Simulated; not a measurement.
# CH2, PBE: a self-consistent calculation at fixed positions

Program: an electronic-structure code (development build), plane waves with its own PAW datasets. The system is an isolated atom, molecule or cluster in a periodic box.

## Input

Lengths are in Å, energies in eV and positions fractional. Keys for the starting density, mixing and convergence are left out.

```yaml
crystal:
  lattice:
    - [11.150897, 0.0, 0.0]
    - [0.0, 10.729564, 0.0]
    - [0.0, 0.0, 11.174901]
  atoms:
    - { symbol: C, position: [0.49566491, 0.45693672, 0.477202928], spin: 2.0 }
    - { symbol: H, position: [0.455498784, 0.54306328, 0.444987854], spin: 0.0 }
    - { symbol: H, position: [0.544501216, 0.4653695, 0.555012146], spin: 0.0 }
kpoints:
  mp_grid: { grid: [1, 1, 1], shift: [0.0, 0.0, 0.0] }
magnetization:
  spin_polarized: true
scf:
  occupations: { method: fermi_dirac }
hamiltonian:
  pseudopotentials: { kind: paw }
  xc: pbe
basis:
  ecutwfc: 420
```

## Result

- Free energy: -278.4890 eV per cell, -92.8297 eV per atom (its zero depends on the PAW datasets)
- Energy extrapolated to zero smearing: -278.4889 eV per cell
- Valence electrons: 6
- k-points at the start of the run: 1
- Spin: collinear
- Total spin moment of the cell: about 2.0 μB

Electrons near each atom are the smooth valence density's integral over a sphere (radii in Å: C 1.06, H 0.66). The spheres may overlap, only waves up to 11 Å⁻¹ are summed, and the values aren't ionic charges. The spin moments are the program's own, from other spheres that don't overlap.

| Atom | Electrons | Spin moment, μB |
|---|---|---|
| C 1 | 3.83 | 0.31 |
| H 2 | 0.86 | 0.01 |
| H 3 | 0.94 | 0.01 |

Long-wave Fourier components of the smooth valence density, as its integral over the cell times exp(-iG·r), in electrons:

| h k l | d, Å | Re | Im |
|---|---|---|---|
| 0 0 1 | 11.175 | -5.61 | -0.58 |
| 1 0 0 | 11.151 | -5.67 | -0.11 |
| 0 1 0 | 10.730 | -5.54 | -1.03 |
| 1 0 1 | 7.893 | 5.16 | 0.65 |
| 1 0 -1 | 7.893 | 5.47 | -0.44 |
| 0 1 1 | 7.740 | 5.18 | 1.50 |
| 0 1 -1 | 7.740 | 5.20 | 0.44 |
| 1 1 0 | 7.732 | 5.32 | 1.08 |
| 1 -1 0 | 7.732 | 5.18 | -0.88 |
| 1 1 1 | 6.358 | -4.84 | -1.52 |
| 1 1 -1 | 6.358 | -5.14 | -0.52 |
| 1 -1 1 | 6.358 | -4.71 | 0.33 |
| 1 -1 -1 | 6.358 | -4.99 | 1.33 |
| 0 0 2 | 5.588 | 4.60 | 0.98 |

This state isn't known to be the ground state.
